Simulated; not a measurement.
# Co2TbP2, a composed functional: a self-consistent calculation at fixed positions

Program: an electronic-structure code (development build), plane waves with its own PAW datasets. The cell is a known structure type with other elements put in, at an estimated volume. It was generated, and needn't be a real material.

## Input

Lengths are in Å, energies in eV and positions fractional. Keys for the starting density, mixing and convergence are left out.

```yaml
crystal:
  lattice:
    - [0.0, 3.919515, 0.0]
    - [3.919515, 0.0, 0.0]
    - [1.959758, 1.959758, -4.741243]
  atoms:
    - { symbol: Co, position: [0.75, 0.25, 0.5] }
    - { symbol: Co, position: [0.25, 0.75, 0.5] }
    - { symbol: Tb, position: [0.0, 0.0, 0.0] }
    - { symbol: P, position: [0.376, 0.376, 0.248] }
    - { symbol: P, position: [0.624, 0.624, 0.752] }
kpoints:
  mp_grid: { grid: [5, 5, 4], shift: [0.5, 0.5, 0.5] }
magnetization:
  spin_polarized: false
scf:
  occupations: { method: fermi_dirac }
  lower_state_search: "off"
hamiltonian:
  pseudopotentials: { kind: paw }
  xc: { exchange: { rpbe: 0.81, pbe: 0.19 }, correlation: lyp }
basis:
  ecutwfc: 420
```

## Result

- Free energy: -21722.7379 eV per cell, -4344.5476 eV per atom (its zero depends on the PAW datasets)
- Energy extrapolated to zero smearing: -21722.3641 eV per cell
- Valence electrons: 63
- k-points at the start of the run: 30
- Spin: not polarised

Electrons near each atom are the smooth valence density's integral over a sphere (radii in Å: Co 1.39, Tb 1.40, P 1.39). The spheres may overlap, only waves up to 11 Å⁻¹ are summed, and the values aren't ionic charges.

| Atom | Electrons |
|---|---|
| Co 1 | 17.11 |
| Co 2 | 17.11 |
| Tb 3 | 16.99 |
| P 4 | 5.00 |
| P 5 | 5.00 |

Long-wave Fourier components of the smooth valence density, as its integral over the cell times exp(-iG·r), in electrons:

| h k l | d, Å | Re | Im |
|---|---|---|---|
| 0 0 1 | 4.741 | -14.6 | 0.00 |
| 0 1 0 | 3.622 | 9.72 | 0.00 |
| 1 0 0 | 3.622 | 9.72 | 0.00 |
| 0 1 1 | 3.622 | 9.72 | 0.00 |
| 1 0 1 | 3.622 | 9.72 | 0.00 |
| 1 1 1 | 2.772 | -10.4 | 0.00 |
| 1 -1 0 | 2.772 | -10.4 | 0.00 |
| 0 1 -1 | 2.461 | 11.3 | 0.00 |
| 1 0 -1 | 2.461 | 11.3 | 0.00 |
| 0 1 2 | 2.461 | 11.3 | 0.00 |
| 1 0 2 | 2.461 | 11.3 | 0.00 |
| 1 1 0 | 2.393 | 31.6 | 0.00 |
| 1 1 2 | 2.393 | 31.6 | 0.00 |
| 1 -1 1 | 2.393 | 31.6 | 0.00 |

A later search on this cell and these settings reached a state 6.9 meV per atom lower, so the state above isn't the ground state.
